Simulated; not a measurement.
# Sn2Cd4, PBE: a self-consistent calculation at fixed positions

Program: an electronic-structure code (development build), plane waves with its own PAW datasets. The cell is a known structure type with other elements put in, then strained and with its atoms displaced. It was generated, and needn't be a real material.

## Input

Lengths are in Å, energies in eV and positions fractional. Keys for the starting density, mixing and convergence are left out.

```yaml
crystal:
  lattice:
    - [-0.048156, 3.619496, 3.745874]
    - [3.41326, -0.000348, 3.698067]
    - [3.634254, 3.792683, -0.221342]
  atoms:
    - { symbol: Sn, position: [0.004243, 0.003428, 0.991283] }
    - { symbol: Sn, position: [0.258086, 0.244141, 0.242387] }
    - { symbol: Cd, position: [0.619481, 0.635309, 0.642935] }
    - { symbol: Cd, position: [0.131541, 0.609995, 0.628778] }
    - { symbol: Cd, position: [0.64599, 0.621153, 0.110337] }
    - { symbol: Cd, position: [0.6294, 0.113639, 0.63283] }
kpoints:
  mp_grid: { grid: [4, 4, 4], shift: [0.5, 0.0, 0.5] }
magnetization:
  spin_polarized: false
scf:
  occupations: { method: fermi_dirac }
  lower_state_search: "off"
hamiltonian:
  pseudopotentials: { kind: paw }
  xc: pbe
basis:
  ecutwfc: 420
```

## Result

- Free energy: -45059.5518 eV per cell, -7509.9253 eV per atom (its zero depends on the PAW datasets)
- Energy extrapolated to zero smearing: -45059.5178 eV per cell
- Valence electrons: 108
- k-points at the start of the run: 32
- Spin: not polarised

Electrons near each atom are the smooth valence density's integral over a sphere (radii in Å: Sn 1.40, Cd 1.40). The spheres may overlap, only waves up to 11 Å⁻¹ are summed, and the values aren't ionic charges.

| Atom | Electrons |
|---|---|
| Sn 1 | 12.46 |
| Sn 2 | 12.43 |
| Cd 3 | 19.39 |
| Cd 4 | 19.34 |
| Cd 5 | 19.26 |
| Cd 6 | 19.40 |

Long-wave Fourier components of the smooth valence density, as its integral over the cell times exp(-iG·r), in electrons:

| h k l | d, Å | Re | Im |
|---|---|---|---|
| 0 0 1 | 4.497 | -8.84 | 16.4 |
| 1 0 0 | 4.227 | -11.9 | 13.0 |
| 1 1 1 | 4.160 | -11.1 | -14.1 |
| 0 1 0 | 4.146 | -11.7 | 12.3 |
| 1 1 0 | 3.822 | -3.64 | -0.26 |
| 1 0 1 | 3.700 | -0.77 | 0.33 |
| 0 1 1 | 3.538 | -3.61 | -0.31 |
| 0 1 -1 | 2.718 | 14.9 | 0.78 |
| 1 0 -1 | 2.694 | 14.9 | 3.75 |
| 1 1 2 | 2.617 | 14.7 | 2.56 |
| 2 1 1 | 2.603 | 14.2 | -0.98 |
| 1 2 1 | 2.509 | 13.9 | 3.57 |
| 1 -1 0 | 2.501 | 13.6 | 1.44 |
| 1 1 -1 | 2.370 | 20.6 | -23.5 |

This state isn't known to be the ground state.
